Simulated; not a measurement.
# Pa, a composed functional: a self-consistent calculation at fixed positions

Program: an electronic-structure code (development build), plane waves with its own PAW datasets. The cell is a known structure type with other elements put in, then strained and with its atoms displaced. It was generated, and needn't be a real material.

## Input

Lengths are in Å, energies in eV and positions fractional. Keys for the starting density, mixing and convergence are left out.

```yaml
crystal:
  lattice:
    - [0.014197, 2.250293, 2.267645]
    - [2.288769, -0.014968, 2.29681]
    - [2.285213, 2.275903, -0.011413]
  atoms:
    - { symbol: Pa, position: [0.982765, 0.993789, 0.007087] }
kpoints:
  mp_grid: { grid: [7, 7, 7], shift: [0.5, 0.5, 0.0] }
magnetization:
  spin_polarized: false
scf:
  occupations: { method: gaussian, width: 0.1578 }
  lower_state_search: "off"
hamiltonian:
  pseudopotentials: { kind: paw }
  xc: { exchange: r2scan, correlation: pbe }
basis:
  ecutwfc: 500
```

## Result

- Free energy: -13655.1782 eV per cell, -13655.1782 eV per atom (its zero depends on the PAW datasets)
- Energy extrapolated to zero smearing: -13655.1711 eV per cell
- Valence electrons: 13
- k-points at the start of the run: 172
- Spin: not polarised

Electrons near each atom are the smooth valence density's integral over a sphere (radii in Å: Pa 1.40). The spheres may overlap, only waves up to 11 Å⁻¹ are summed, and the values aren't ionic charges.

| Atom | Electrons |
|---|---|
| Pa 1 | 10.06 |

Long-wave Fourier components of the smooth valence density, as its integral over the cell times exp(-iG·r), in electrons:

| h k l | d, Å | Re | Im |
|---|---|---|---|
| 0 1 0 | 2.650 | 3.57 | 0.14 |
| 0 0 1 | 2.645 | 3.55 | -0.16 |
| 1 1 1 | 2.627 | 3.47 | 0.36 |
| 1 0 0 | 2.606 | 3.40 | 0.37 |
| 1 1 0 | 2.288 | 2.38 | 0.35 |
| 0 1 1 | 2.280 | 2.38 | -0.01 |
| 1 0 1 | 2.270 | 2.35 | 0.15 |
| 0 1 -1 | 1.626 | 0.58 | 0.05 |
| 1 2 1 | 1.621 | 0.56 | 0.08 |
| 1 1 2 | 1.613 | 0.56 | 0.03 |
| 1 0 -1 | 1.609 | 0.53 | 0.08 |
| 1 -1 0 | 1.605 | 0.53 | 0.04 |
| 2 1 1 | 1.597 | 0.50 | 0.11 |
| 1 2 0 | 1.387 | -0.04 | -0.01 |

This state isn't known to be the ground state.
